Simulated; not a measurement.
# Nb6Pt2, PBEsol +U: a self-consistent calculation at fixed positions

Program: an electronic-structure code (development build), plane waves with its own PAW datasets. The cell matches entry 1523069 of the Crystallography Open Database, at 0.970 times its volume per atom.

## Input

Lengths are in Å, energies in eV and positions fractional. Keys for the starting density, mixing and convergence are left out.

```yaml
crystal:
  lattice:
    - [5.0872857, 0.0, 0.0]
    - [0.0, 5.0872857, 0.0]
    - [0.0, 0.0, 5.0872857]
  atoms:
    - { symbol: Nb, position: [0.25, 0.0, 0.5], spin: 1.0 }
    - { symbol: Nb, position: [0.5, 0.75, 0.0], spin: -1.0 }
    - { symbol: Nb, position: [0.75, 0.0, 0.5], spin: 1.0 }
    - { symbol: Nb, position: [0.5, 0.25, 0.0], spin: -1.0 }
    - { symbol: Nb, position: [0.0, 0.5, 0.75], spin: 1.0 }
    - { symbol: Nb, position: [0.0, 0.5, 0.25], spin: -1.0 }
    - { symbol: Pt, position: [0.0, 0.0, 0.0] }
    - { symbol: Pt, position: [0.5, 0.5, 0.5] }
kpoints:
  mp_grid: { grid: [4, 4, 4], shift: [0.5, 0.5, 0.5] }
magnetization:
  spin_polarized: true
scf:
  occupations: { method: fermi_dirac, width: 0.0899 }
  lower_state_search: "off"
hamiltonian:
  pseudopotentials: { kind: paw }
  xc: pbesol
  hubbard:
    projectors: all-electron-ortho-atomic
    sites: [{ species: Nb, l: d, u_eff: 2.15 }]
basis:
  ecutwfc: 420
```

## Result

- Free energy: -51727.9893 eV per cell, -6465.9987 eV per atom (its zero depends on the PAW datasets)
- Energy extrapolated to zero smearing: -51727.8732 eV per cell
- Valence electrons: 114
- k-points at the start of the run: 8
- Spin: collinear, with every site's spin moment under 0.01 μB

Electrons near each atom are the smooth valence density's integral over a sphere (radii in Å: Nb 1.40, Pt 1.40). The spheres may overlap, only waves up to 11 Å⁻¹ are summed, and the values aren't ionic charges.

| Atom | Electrons |
|---|---|
| Nb 1 | 11.62 |
| Nb 2 | 11.62 |
| Nb 3 | 11.62 |
| Nb 4 | 11.62 |
| Nb 5 | 11.62 |
| Nb 6 | 11.62 |
| Pt 7 | 17.27 |
| Pt 8 | 17.27 |

Long-wave Fourier components of the smooth valence density, as its integral over the cell times exp(-iG·r), in electrons:

| h k l | d, Å | Re | Im |
|---|---|---|---|
| 0 1 1 | 3.597 | 8.76 | 0.00 |
| 0 1 -1 | 3.597 | 8.76 | 0.00 |
| 1 0 1 | 3.597 | 8.76 | 0.00 |
| 1 0 -1 | 3.597 | 8.76 | 0.00 |
| 1 1 0 | 3.597 | 8.76 | 0.00 |
| 1 -1 0 | 3.597 | 8.76 | 0.00 |
| 0 0 2 | 2.544 | 29.6 | 0.00 |
| 0 2 0 | 2.544 | 29.6 | 0.00 |
| 2 0 0 | 2.544 | 29.6 | 0.00 |
| 0 1 2 | 2.275 | 18.5 | 0.00 |
| 0 1 -2 | 2.275 | 18.5 | 0.00 |
| 0 2 1 | 2.275 | -18.5 | 0.00 |
| 0 2 -1 | 2.275 | -18.5 | 0.00 |
| 1 0 2 | 2.275 | -18.5 | 0.00 |

This state isn't known to be the ground state.
